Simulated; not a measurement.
# Pt5ScMn, a composed functional: a self-consistent calculation at fixed positions

Program: an electronic-structure code (development build), plane waves with its own PAW datasets. The cell is a known structure type with other elements put in, at an estimated volume. It was generated, and needn't be a real material.

## Input

Lengths are in Å, energies in eV and positions fractional. Keys for the starting density, mixing and convergence are left out.

```yaml
crystal:
  lattice:
    - [3.885326, 0.0, 0.0]
    - [0.0, 3.885326, 0.0]
    - [0.0, 0.0, 7.009857]
  atoms:
    - { symbol: Pt, position: [0.0, 0.5, 0.27938] }
    - { symbol: Pt, position: [0.5, 0.0, 0.27938] }
    - { symbol: Pt, position: [0.0, 0.5, 0.72062] }
    - { symbol: Pt, position: [0.5, 0.0, 0.72062] }
    - { symbol: Pt, position: [0.0, 0.0, 0.0] }
    - { symbol: Sc, position: [0.0, 0.0, 0.5] }
    - { symbol: Mn, position: [0.5, 0.5, 0.0] }
kpoints:
  mp_grid: { grid: [3, 3, 2], shift: [0, 0, 0] }
magnetization:
  spin_polarized: false
scf:
  occupations: { method: fermi_dirac }
hamiltonian:
  pseudopotentials: { kind: paw }
  xc: { exchange: pbesol, correlation: pbesol, exx: { coeff: 0.109 } }
basis:
  ecutwfc: 420
```

## Result

The hybrid ran on the mesh above. Its free energy and density were then corrected to a 5×5×3 mesh, by adding the change that a PBEsol run showed between the two meshes.

- Free energy: -67988.3193 eV per cell, -9712.6170 eV per atom (its zero depends on the PAW datasets)
- Valence electrons: 116
- k-points at the start of the run: 6
- Spin: not polarised

Electrons near each atom are the smooth valence density's integral over a sphere (radii in Å: Pt 1.40, Sc 1.40, Mn 1.40). The spheres may overlap, only waves up to 11 Å⁻¹ are summed, and the values aren't ionic charges.

| Atom | Electrons |
|---|---|
| Pt 1 | 17.22 |
| Pt 2 | 17.22 |
| Pt 3 | 17.22 |
| Pt 4 | 17.22 |
| Pt 5 | 17.11 |
| Sc 6 | 10.72 |
| Mn 7 | 14.47 |

Long-wave Fourier components of the smooth valence density, as its integral over the cell times exp(-iG·r), in electrons:

| h k l | d, Å | Re | Im |
|---|---|---|---|
| 0 0 1 | 7.010 | 8.40 | 0.00 |
| 0 1 0 | 3.885 | 8.99 | 0.00 |
| 1 0 0 | 3.885 | 8.99 | 0.00 |
| 0 0 2 | 3.505 | -15.0 | 0.00 |
| 0 1 1 | 3.398 | -6.09 | 0.00 |
| 0 1 -1 | 3.398 | -6.09 | 0.00 |
| 1 0 1 | 3.398 | -6.09 | 0.00 |
| 1 0 -1 | 3.398 | -6.09 | 0.00 |
| 1 1 0 | 2.747 | -14.1 | 0.00 |
| 1 -1 0 | 2.747 | -14.1 | 0.00 |
| 0 1 2 | 2.603 | 5.50 | 0.00 |
| 0 1 -2 | 2.603 | 5.50 | 0.00 |
| 1 0 2 | 2.603 | 5.50 | 0.00 |
| 1 0 -2 | 2.603 | 5.50 | 0.00 |

This state isn't known to be the ground state.
